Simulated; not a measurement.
# OCH4, PBE: a self-consistent calculation at fixed positions

Program: an electronic-structure code (development build), plane waves with its own PAW datasets. The system is an isolated atom, molecule or cluster in a periodic box.

## Input

Lengths are in Å, energies in eV and positions fractional. Keys for the starting density, mixing and convergence are left out.

```yaml
crystal:
  lattice:
    - [12.737928, 0.0, 0.0]
    - [0.0, 11.750506, 0.0]
    - [0.0, 0.0, 11.71302]
  atoms:
    - { symbol: O, position: [0.473225661, 0.527312599, 0.429322246] }
    - { symbol: C, position: [0.526200358, 0.521731465, 0.527268326] }
    - { symbol: H, position: [0.394778508, 0.520448386, 0.433401597] }
    - { symbol: H, position: [0.605221492, 0.527829893, 0.512973033] }
    - { symbol: H, position: [0.493738346, 0.572047347, 0.570677754] }
    - { symbol: H, position: [0.508836406, 0.427952653, 0.561006224] }
kpoints:
  mp_grid: { grid: [1, 1, 1], shift: [0.0, 0.0, 0.0] }
magnetization:
  spin_polarized: false
scf:
  occupations: { method: fermi_dirac }
  lower_state_search: "off"
hamiltonian:
  pseudopotentials: { kind: paw }
  xc: pbe
basis:
  ecutwfc: 420
```

## Result

- Free energy: -880.0288 eV per cell, -146.6715 eV per atom (its zero depends on the PAW datasets)
- Energy extrapolated to zero smearing: -880.0288 eV per cell
- Valence electrons: 14
- k-points at the start of the run: 1
- Spin: not polarised

Electrons near each atom are the smooth valence density's integral over a sphere (radii in Å: O 0.95, C 1.06, H 0.66). The spheres may overlap, only waves up to 11 Å⁻¹ are summed, and the values aren't ionic charges.

| Atom | Electrons |
|---|---|
| O 1 | 6.05 |
| C 2 | 5.23 |
| H 3 | 0.96 |
| H 4 | 0.97 |
| H 5 | 1.21 |
| H 6 | 0.79 |

Long-wave Fourier components of the smooth valence density, as its integral over the cell times exp(-iG·r), in electrons:

| h k l | d, Å | Re | Im |
|---|---|---|---|
| 1 0 0 | 12.738 | -13.2 | -0.26 |
| 0 1 0 | 11.751 | -13.3 | 1.82 |
| 0 0 1 | 11.713 | -12.7 | -1.49 |
| 1 1 0 | 8.637 | 12.6 | -1.45 |
| 1 -1 0 | 8.637 | 12.4 | 1.96 |
| 1 0 1 | 8.622 | 11.2 | 1.54 |
| 1 0 -1 | 8.622 | 12.7 | -1.27 |
| 0 1 1 | 8.296 | 12.4 | -0.15 |
| 0 1 -1 | 8.296 | 11.6 | -3.14 |
| 1 1 1 | 6.951 | -11.0 | -0.11 |
| 1 1 -1 | 6.951 | -11.8 | 2.92 |
| 1 -1 1 | 6.951 | -10.1 | -2.98 |
| 1 -1 -1 | 6.951 | -12.4 | -0.37 |
| 2 0 0 | 6.369 | 11.1 | 0.57 |

This state isn't known to be the ground state.
